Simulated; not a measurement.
# Fe2Nb2O8, PBE: a self-consistent calculation at fixed positions

Program: an electronic-structure code (development build), plane waves with its own PAW datasets. The cell is strained, with displaced atoms. It was generated, and needn't be a real material.

## Input

Lengths are in Å, energies in eV and positions fractional. Keys for the starting density, mixing and convergence are left out.

```yaml
crystal:
  lattice:
    - [-0.066308, 3.795189, 0.021301]
    - [6.320405, -2.005804, 0.010922]
    - [2.007329, -0.070294, -6.255482]
  atoms:
    - { symbol: Fe, position: [0.205498, 0.395, 0.205804] }
    - { symbol: Fe, position: [0.818219, 0.611168, 0.787834] }
    - { symbol: Nb, position: [0.130912, 0.203748, 0.768524] }
    - { symbol: Nb, position: [0.930964, 0.809683, 0.232093] }
    - { symbol: O, position: [0.305926, 0.51454, 0.858961] }
    - { symbol: O, position: [0.732443, 0.462828, 0.144082] }
    - { symbol: O, position: [0.343833, 0.714538, 0.199031] }
    - { symbol: O, position: [0.632057, 0.25654, 0.81359] }
    - { symbol: O, position: [0.047533, 0.119251, 0.132914] }
    - { symbol: O, position: [0.934659, 0.884807, 0.891847] }
    - { symbol: O, position: [0.150128, 0.259005, 0.488388] }
    - { symbol: O, position: [0.855081, 0.726032, 0.53528] }
kpoints:
  mp_grid: { grid: [5, 3, 3], shift: [0.5, 0.0, 0.5] }
magnetization:
  spin_polarized: false
scf:
  occupations: { method: fermi_dirac }
  lower_state_search: "off"
hamiltonian:
  pseudopotentials: { kind: paw }
  xc: pbe
basis:
  ecutwfc: 420
```

## Result

- Free energy: -22606.9621 eV per cell, -1883.9135 eV per atom (its zero depends on the PAW datasets)
- Energy extrapolated to zero smearing: -22606.7902 eV per cell
- Valence electrons: 106
- k-points at the start of the run: 23
- Spin: not polarised

Electrons near each atom are the smooth valence density's integral over a sphere (radii in Å: Fe 1.40, Nb 1.40, O 0.95). The spheres may overlap, only waves up to 11 Å⁻¹ are summed, and the values aren't ionic charges.

| Atom | Electrons |
|---|---|
| Fe 1 | 16.53 |
| Fe 2 | 16.91 |
| Nb 3 | 12.36 |
| Nb 4 | 11.99 |
| O 5 | 5.65 |
| O 6 | 5.61 |
| O 7 | 5.76 |
| O 8 | 5.79 |
| O 9 | 5.76 |
| O 10 | 5.73 |
| O 11 | 5.82 |
| O 12 | 5.87 |

Long-wave Fourier components of the smooth valence density, as its integral over the cell times exp(-iG·r), in electrons:

| h k l | d, Å | Re | Im |
|---|---|---|---|
| 0 0 1 | 6.262 | 17.9 | 0.10 |
| 0 1 0 | 5.991 | -20.8 | -0.98 |
| 0 1 1 | 5.180 | -1.22 | -0.88 |
| 0 1 -1 | 3.794 | -6.48 | -0.53 |
| 1 -1 0 | 3.648 | 30.9 | -2.28 |
| 1 0 0 | 3.586 | 27.7 | -2.84 |
| 1 -1 -1 | 3.303 | -15.1 | -1.13 |
| 1 0 1 | 3.224 | -15.4 | -1.44 |
| 0 1 2 | 3.200 | 10.6 | 1.18 |
| 0 0 2 | 3.131 | -33.2 | -1.53 |
| 0 2 1 | 3.090 | 35.9 | -0.05 |
| 1 -1 1 | 3.020 | 16.4 | 1.99 |
| 1 0 -1 | 3.010 | 16.4 | 1.46 |
| 0 2 0 | 2.996 | -13.7 | -0.54 |

This state isn't known to be the ground state.
